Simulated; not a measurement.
# CH4, PBE: a self-consistent calculation at fixed positions

Program: an electronic-structure code (development build), plane waves with its own PAW datasets. The system is an isolated atom, molecule or cluster in a periodic box.

## Input

Lengths are in Å, energies in eV and positions fractional. Keys for the starting density, mixing and convergence are left out.

```yaml
crystal:
  lattice:
    - [10.050986, 0.0, 0.0]
    - [0.0, 9.958907, 0.0]
    - [0.0, 0.0, 10.458414]
  atoms:
    - { symbol: C, position: [0.499677451, 0.489688829, 0.494998131] }
    - { symbol: H, position: [0.576831915, 0.432087225, 0.475566162] }
    - { symbol: H, position: [0.485308844, 0.572919357, 0.406682725] }
    - { symbol: H, position: [0.423168085, 0.427080643, 0.505329118] }
    - { symbol: H, position: [0.50233407, 0.558256803, 0.593317275] }
kpoints:
  mp_grid: { grid: [1, 1, 1], shift: [0.0, 0.0, 0.0] }
magnetization:
  spin_polarized: false
scf:
  occupations: { method: fixed }
  lower_state_search: "off"
hamiltonian:
  pseudopotentials: { kind: paw }
  xc: pbe
basis:
  ecutwfc: 420
```

## Result

- Free energy: -314.6642 eV per cell, -62.9328 eV per atom (its zero depends on the PAW datasets)
- Valence electrons: 8
- k-points at the start of the run: 1
- Spin: not polarised

Electrons near each atom are the smooth valence density's integral over a sphere (radii in Å: C 1.06, H 0.66). The spheres may overlap, only waves up to 11 Å⁻¹ are summed, and the values aren't ionic charges.

| Atom | Electrons |
|---|---|
| C 1 | 4.53 |
| H 2 | 1.01 |
| H 3 | 0.71 |
| H 4 | 1.00 |
| H 5 | 0.72 |

Long-wave Fourier components of the smooth valence density, as its integral over the cell times exp(-iG·r), in electrons:

| h k l | d, Å | Re | Im |
|---|---|---|---|
| 0 0 1 | 10.458 | -7.36 | -0.23 |
| 1 0 0 | 10.051 | -7.43 | -0.08 |
| 0 1 0 | 9.959 | -7.31 | -0.29 |
| 1 0 1 | 7.247 | 6.84 | 0.28 |
| 1 0 -1 | 7.247 | 6.82 | -0.14 |
| 0 1 1 | 7.212 | 6.73 | 0.58 |
| 0 1 -1 | 7.212 | 6.74 | 0.18 |
| 1 1 0 | 7.074 | 6.82 | 0.27 |
| 1 -1 0 | 7.074 | 6.79 | -0.14 |
| 1 1 1 | 5.860 | -6.28 | -0.58 |
| 1 1 -1 | 5.860 | -6.27 | -0.12 |
| 1 -1 1 | 5.860 | -6.27 | 0.11 |
| 1 -1 -1 | 5.860 | -6.25 | 0.37 |
| 0 0 2 | 5.229 | 5.75 | 0.41 |

This state isn't known to be the ground state.
